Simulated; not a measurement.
# CdGa2Mo4, PBE: a self-consistent calculation at fixed positions

Program: an electronic-structure code (development build), plane waves with its own PAW datasets. The cell is a known structure type with other elements put in, at an estimated volume. It was generated, and needn't be a real material.

## Input

Lengths are in Å, energies in eV and positions fractional. Keys for the starting density, mixing and convergence are left out.

```yaml
crystal:
  lattice:
    - [0.0, 5.147966, 0.0]
    - [5.147966, 0.0, 0.0]
    - [2.573983, 2.573983, -4.782696]
  atoms:
    - { symbol: Cd, position: [0.0, 0.0, 0.0] }
    - { symbol: Ga, position: [0.5, 0.5, 0.0] }
    - { symbol: Ga, position: [0.75, 0.25, 0.5] }
    - { symbol: Mo, position: [0.4049, 0.4092, 0.7252] }
    - { symbol: Mo, position: [0.5908, 0.1301, 0.2748] }
    - { symbol: Mo, position: [0.8699, 0.8656, 0.7252] }
    - { symbol: Mo, position: [0.1344, 0.5951, 0.2748] }
kpoints:
  mp_grid: { grid: [4, 4, 4], shift: [0.0, 0.0, 0.0] }
magnetization:
  spin_polarized: false
scf:
  occupations: { method: cold, width: 0.0133 }
  lower_state_search: "off"
hamiltonian:
  pseudopotentials: { kind: paw }
  xc: pbe
basis:
  ecutwfc: 420
```

## Result

- Free energy: -35622.8943 eV per cell, -5088.9849 eV per atom (its zero depends on the PAW datasets)
- Energy extrapolated to zero smearing: -35622.8943 eV per cell
- Valence electrons: 102
- k-points at the start of the run: 14
- Spin: not polarised

Electrons near each atom are the smooth valence density's integral over a sphere (radii in Å: Cd 1.40, Ga 1.40, Mo 1.40). The spheres may overlap, only waves up to 11 Å⁻¹ are summed, and the values aren't ionic charges.

| Atom | Electrons |
|---|---|
| Cd 1 | 19.56 |
| Ga 2 | 13.99 |
| Ga 3 | 13.99 |
| Mo 4 | 13.01 |
| Mo 5 | 13.01 |
| Mo 6 | 13.01 |
| Mo 7 | 13.01 |

Long-wave Fourier components of the smooth valence density, as its integral over the cell times exp(-iG·r), in electrons:

| h k l | d, Å | Re | Im |
|---|---|---|---|
| 0 0 1 | 4.783 | 10.0 | 0.00 |
| 0 1 0 | 4.533 | 2.19 | -10.5 |
| 0 1 1 | 4.533 | 2.19 | 10.5 |
| 1 0 0 | 4.533 | 2.19 | 10.5 |
| 1 0 1 | 4.533 | 2.19 | -10.5 |
| 1 1 1 | 3.640 | 15.6 | 0.00 |
| 1 -1 0 | 3.640 | 15.6 | 0.00 |
| 1 1 0 | 2.897 | 30.8 | 28.8 |
| 1 1 2 | 2.897 | 30.8 | -28.8 |
| 1 -1 1 | 2.897 | 30.8 | 28.8 |
| 1 -1 -1 | 2.897 | 30.8 | -28.8 |
| 0 1 2 | 2.711 | 6.74 | -8.75 |
| 0 1 -1 | 2.711 | 6.74 | 8.75 |
| 1 0 2 | 2.711 | 6.74 | 8.75 |

This state isn't known to be the ground state.
